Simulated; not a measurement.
# Zn4, r2SCAN: a self-consistent calculation at fixed positions

Program: an electronic-structure code (development build), plane waves with its own PAW datasets. The cell is disordered. It was generated, and needn't be a real material.

## Input

Lengths are in Å, energies in eV and positions fractional. Keys for the starting density, mixing and convergence are left out.

```yaml
crystal:
  lattice:
    - [4.152437, -0.45823, 0.135071]
    - [0.126383, 3.750651, -0.304514]
    - [0.134284, -0.002191, 4.465732]
  atoms:
    - { symbol: Zn, position: [0.745006, 0.797053, 0.661857] }
    - { symbol: Zn, position: [0.75328, 0.424802, 0.136436] }
    - { symbol: Zn, position: [0.26874, 0.310294, 0.782227] }
    - { symbol: Zn, position: [0.275997, 0.869454, 0.293271] }
kpoints:
  mp_grid: { grid: [4, 5, 4], shift: [0.0, 0.5, 0.5] }
magnetization:
  spin_polarized: false
scf:
  occupations: { method: gaussian, width: 0.1276 }
  lower_state_search: "off"
hamiltonian:
  pseudopotentials: { kind: paw }
  xc: r2scan
basis:
  ecutwfc: 500
```

## Result

- Free energy: -13301.9927 eV per cell, -3325.4982 eV per atom (its zero depends on the PAW datasets)
- Energy extrapolated to zero smearing: -13301.9882 eV per cell
- Valence electrons: 48
- k-points at the start of the run: 40
- Spin: not polarised

Electrons near each atom are the smooth valence density's integral over a sphere (radii in Å: Zn 1.40). The spheres may overlap, only waves up to 11 Å⁻¹ are summed, and the values aren't ionic charges.

| Atom | Electrons |
|---|---|
| Zn 1 | 11.20 |
| Zn 2 | 11.22 |
| Zn 3 | 11.21 |
| Zn 4 | 11.17 |

Long-wave Fourier components of the smooth valence density, as its integral over the cell times exp(-iG·r), in electrons:

| h k l | d, Å | Re | Im |
|---|---|---|---|
| 0 0 1 | 4.446 | 0.61 | 1.11 |
| 1 0 0 | 4.160 | -2.85 | 0.19 |
| 0 1 0 | 3.743 | -2.72 | 2.87 |
| 1 0 1 | 3.127 | -0.19 | 1.67 |
| 0 1 -1 | 2.977 | -12.2 | -9.14 |
| 1 0 -1 | 2.956 | 1.02 | 1.64 |
| 1 -1 0 | 2.891 | 5.05 | -7.10 |
| 0 1 1 | 2.762 | -4.32 | -10.3 |
| 1 1 0 | 2.686 | -6.33 | -7.56 |
| 1 -1 1 | 2.539 | -16.1 | 18.0 |
| 1 -1 -1 | 2.322 | 9.52 | -24.7 |
| 1 1 -1 | 2.317 | 18.4 | 15.5 |
| 1 1 1 | 2.281 | -11.8 | -21.2 |
| 0 0 2 | 2.223 | -16.3 | -6.69 |

This state isn't known to be the ground state.
